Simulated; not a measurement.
# Ti4C2S2, r2SCAN +U: a self-consistent calculation at fixed positions

Program: an electronic-structure code (development build), plane waves with its own PAW datasets. The cell is strained, with displaced atoms. It was generated, and needn't be a real material.

## Input

Lengths are in Å, energies in eV and positions fractional. Keys for the starting density, mixing and convergence are left out.

```yaml
crystal:
  lattice:
    - [1.58678, 2.712828, -0.046918]
    - [-1.650766, 2.74977, -0.038719]
    - [-0.028607, -0.17251, 11.224493]
  atoms:
    - { symbol: Ti, position: [0.336056, 0.279749, 0.10778], spin: 1.0 }
    - { symbol: Ti, position: [0.647194, 0.663958, 0.596846], spin: 1.0 }
    - { symbol: Ti, position: [0.345407, 0.335251, 0.399738], spin: 1.0 }
    - { symbol: Ti, position: [0.62752, 0.672995, 0.900296], spin: 1.0 }
    - { symbol: C, position: [0.054457, 0.999676, 0.004544] }
    - { symbol: C, position: [0.95919, 0.050414, 0.499588] }
    - { symbol: S, position: [0.644748, 0.617895, 0.264921] }
    - { symbol: S, position: [0.32879, 0.336147, 0.747702] }
kpoints:
  mp_grid: { grid: [6, 6, 2], shift: [0.5, 0.5, 0.5] }
magnetization:
  spin_polarized: true
scf:
  occupations: { method: gaussian, width: 0.0868 }
  lower_state_search: full
hamiltonian:
  pseudopotentials: { kind: paw }
  xc: r2scan
  hubbard:
    projectors: all-electron-ortho-atomic
    sites: [{ species: Ti, l: d, u_eff: 4.92 }]
basis:
  ecutwfc: 500
```

## Result

- Free energy: -12324.3206 eV per cell, -1540.5401 eV per atom (its zero depends on the PAW datasets)
- Energy extrapolated to zero smearing: -12324.3206 eV per cell
- Valence electrons: 68
- k-points at the start of the run: 36
- Spin: collinear
- Total spin moment of the cell: about 2.0 μB

Electrons near each atom are the smooth valence density's integral over a sphere (radii in Å: Ti 1.40, C 1.06, S 1.32). The spheres may overlap, only waves up to 11 Å⁻¹ are summed, and the values aren't ionic charges. The spin moments are the program's own, from other spheres that don't overlap.

| Atom | Electrons | Spin moment, μB |
|---|---|---|
| Ti 1 | 11.31 | 0.71 |
| Ti 2 | 11.31 | -0.60 |
| Ti 3 | 11.53 | 0.58 |
| Ti 4 | 11.23 | 0.66 |
| C 5 | 4.13 | -0.09 |
| C 6 | 4.12 | -0.01 |
| S 7 | 5.85 | -0.02 |
| S 8 | 5.75 | 0.00 |

Long-wave Fourier components of the smooth valence density, as its integral over the cell times exp(-iG·r), in electrons:

| h k l | d, Å | Re | Im |
|---|---|---|---|
| 0 0 1 | 11.220 | -1.07 | -0.76 |
| 0 0 2 | 5.610 | 9.65 | 0.44 |
| 0 0 3 | 3.740 | -0.37 | 0.19 |
| 0 1 0 | 2.813 | -9.90 | -1.91 |
| 0 0 4 | 2.805 | -13.2 | -0.32 |
| 1 0 0 | 2.756 | -14.2 | -1.59 |
| 0 1 -1 | 2.736 | 13.3 | 0.75 |
| 1 1 0 | 2.730 | -9.34 | -3.20 |
| 0 1 1 | 2.721 | -8.40 | -0.38 |
| 1 0 -1 | 2.689 | 9.02 | -1.59 |
| 1 1 -1 | 2.672 | -10.8 | -3.13 |
| 1 0 1 | 2.664 | -8.95 | -2.35 |
| 1 1 1 | 2.634 | 7.98 | -0.80 |
| 0 1 -2 | 2.526 | 4.53 | 2.33 |

This state isn't known to be the ground state.
